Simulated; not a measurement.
# Os3BGe8, r2SCAN: a self-consistent calculation at fixed positions

Program: an electronic-structure code (development build), plane waves with its own PAW datasets. The cell is a crystal's, with a point defect. It was generated, and needn't be a real material.

## Input

Lengths are in Å, energies in eV and positions fractional. Keys for the starting density, mixing and convergence are left out.

```yaml
crystal:
  lattice:
    - [-4.084224, 4.682535, 4.367543]
    - [-0.024067, -2.337377, 4.340649]
    - [4.113558, 2.370922, -0.004499]
  atoms:
    - { symbol: Os, position: [0.008887, 0.992472, 0.999487] }
    - { symbol: Os, position: [0.491557, 0.47141, 0.45267] }
    - { symbol: Os, position: [0.10099, 0.394411, 0.63936] }
    - { symbol: B, position: [0.617358, 0.872004, 0.072119] }
    - { symbol: Ge, position: [0.349232, 0.664593, 0.027333] }
    - { symbol: Ge, position: [0.846888, 0.194143, 0.501801] }
    - { symbol: Ge, position: [0.136667, 0.872744, 0.520752] }
    - { symbol: Ge, position: [0.698994, 0.297775, 0.051448] }
    - { symbol: Ge, position: [0.308518, 0.188916, 0.146268] }
    - { symbol: Ge, position: [0.810882, 0.724417, 0.625171] }
    - { symbol: Ge, position: [0.485871, 0.006863, 0.628998] }
    - { symbol: Ge, position: [0.996839, 0.517792, 0.126981] }
kpoints:
  mp_grid: { grid: [3, 4, 4], shift: [0.0, 0.0, 0.0] }
magnetization:
  spin_polarized: false
scf:
  occupations: { method: methfessel_paxton, width: 0.0291 }
  lower_state_search: "off"
hamiltonian:
  pseudopotentials: { kind: paw }
  xc: r2scan
basis:
  ecutwfc: 500
```

## Result

- Free energy: -68760.9751 eV per cell, -5730.0813 eV per atom (its zero depends on the PAW datasets)
- Energy extrapolated to zero smearing: -68760.9750 eV per cell
- Valence electrons: 163
- k-points at the start of the run: 26
- Spin: not polarised

Electrons near each atom are the smooth valence density's integral over a sphere (radii in Å: Os 1.40, B 1.15, Ge 1.40). The spheres may overlap, only waves up to 11 Å⁻¹ are summed, and the values aren't ionic charges.

| Atom | Electrons |
|---|---|
| Os 1 | 15.32 |
| Os 2 | 15.14 |
| Os 3 | 15.35 |
| B 4 | 2.45 |
| Ge 5 | 13.29 |
| Ge 6 | 13.72 |
| Ge 7 | 13.50 |
| Ge 8 | 13.35 |
| Ge 9 | 13.57 |
| Ge 10 | 13.46 |
| Ge 11 | 13.20 |
| Ge 12 | 13.56 |

Long-wave Fourier components of the smooth valence density, as its integral over the cell times exp(-iG·r), in electrons:

| h k l | d, Å | Re | Im |
|---|---|---|---|
| 1 0 0 | 7.368 | 14.1 | -6.71 |
| 0 1 0 | 4.700 | -2.90 | -10.1 |
| 0 0 1 | 4.578 | -7.24 | 0.02 |
| 1 1 0 | 4.346 | 9.64 | 0.72 |
| 1 0 -1 | 4.100 | 8.39 | -11.7 |
| 1 0 1 | 3.707 | -4.32 | -2.54 |
| 0 1 -1 | 3.702 | 8.77 | -12.7 |
| 2 0 0 | 3.684 | 13.5 | 7.98 |
| 1 1 -1 | 3.676 | 6.51 | 12.9 |
| 1 -1 0 | 3.665 | -5.62 | -4.21 |
| 2 1 0 | 3.203 | -5.06 | 4.80 |
| 2 0 -1 | 3.041 | -13.0 | 1.84 |
| 1 -1 1 | 3.032 | -12.0 | -1.36 |
| 2 1 -1 | 2.990 | -16.4 | 4.76 |

This state isn't known to be the ground state.
